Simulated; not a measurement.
# K2CdSe2O6, a composed functional: a self-consistent calculation at fixed positions

Program: an electronic-structure code (development build), plane waves with its own PAW datasets. The cell is disordered. It was generated, and needn't be a real material.

## Input

Lengths are in Å, energies in eV and positions fractional. Keys for the starting density, mixing and convergence are left out.

```yaml
crystal:
  lattice:
    - [5.107561, 0.11998, -0.327801]
    - [-0.439771, 5.629178, 0.107911]
    - [-0.320899, -0.626657, 6.21845]
  atoms:
    - { symbol: K, position: [0.54394, 0.578874, 0.802592] }
    - { symbol: K, position: [0.109531, 0.954539, 0.057761] }
    - { symbol: Cd, position: [0.312623, 0.479659, 0.256251] }
    - { symbol: Se, position: [0.821642, 0.626535, 0.33051] }
    - { symbol: Se, position: [0.036428, 0.333299, 0.568755] }
    - { symbol: O, position: [0.372541, 0.090353, 0.583439] }
    - { symbol: O, position: [0.688524, 0.152505, 0.386436] }
    - { symbol: O, position: [0.5094, 0.86385, 0.357954] }
    - { symbol: O, position: [0.199241, 0.811042, 0.461723] }
    - { symbol: O, position: [0.967812, 0.775046, 0.651349] }
    - { symbol: O, position: [0.892033, 0.373379, 0.073636] }
kpoints:
  mp_grid: { grid: [4, 3, 3], shift: [0.5, 0.0, 0.0] }
magnetization:
  spin_polarized: false
scf:
  occupations: { method: gaussian, width: 0.0288 }
  lower_state_search: "off"
hamiltonian:
  pseudopotentials: { kind: paw }
  xc: { exchange: b88, correlation: lyp }
basis:
  ecutwfc: 420
```

## Result

- Free energy: -25715.4431 eV per cell, -2337.7676 eV per atom (its zero depends on the PAW datasets)
- Energy extrapolated to zero smearing: -25715.4412 eV per cell
- Valence electrons: 106
- k-points at the start of the run: 18
- Spin: not polarised

Electrons near each atom are the smooth valence density's integral over a sphere (radii in Å: K 1.40, Cd 1.40, Se 1.40, O 0.95). The spheres may overlap, only waves up to 11 Å⁻¹ are summed, and the values aren't ionic charges.

| Atom | Electrons |
|---|---|
| K 1 | 7.87 |
| K 2 | 7.89 |
| Cd 3 | 18.81 |
| Se 4 | 15.08 |
| Se 5 | 14.85 |
| O 6 | 5.34 |
| O 7 | 5.35 |
| O 8 | 5.46 |
| O 9 | 5.44 |
| O 10 | 5.47 |
| O 11 | 5.49 |

Long-wave Fourier components of the smooth valence density, as its integral over the cell times exp(-iG·r), in electrons:

| h k l | d, Å | Re | Im |
|---|---|---|---|
| 0 0 1 | 6.193 | -27.3 | -24.4 |
| 0 1 0 | 5.619 | -23.1 | 4.24 |
| 1 0 0 | 5.073 | 11.6 | -8.08 |
| 0 1 -1 | 4.347 | -4.26 | -12.4 |
| 1 0 -1 | 4.183 | -2.15 | -3.46 |
| 0 1 1 | 3.998 | 6.02 | 13.3 |
| 1 -1 0 | 3.894 | 1.61 | 2.81 |
| 1 0 1 | 3.709 | -5.56 | 5.26 |
| 1 1 0 | 3.649 | -7.35 | -5.34 |
| 1 1 -1 | 3.360 | 6.18 | -2.98 |
| 1 -1 -1 | 3.350 | 5.00 | -3.44 |
| 1 -1 1 | 3.245 | 14.0 | -1.42 |
| 0 0 2 | 3.097 | -5.81 | 0.69 |
| 1 1 1 | 2.965 | 26.8 | 0.58 |

This state isn't known to be the ground state.
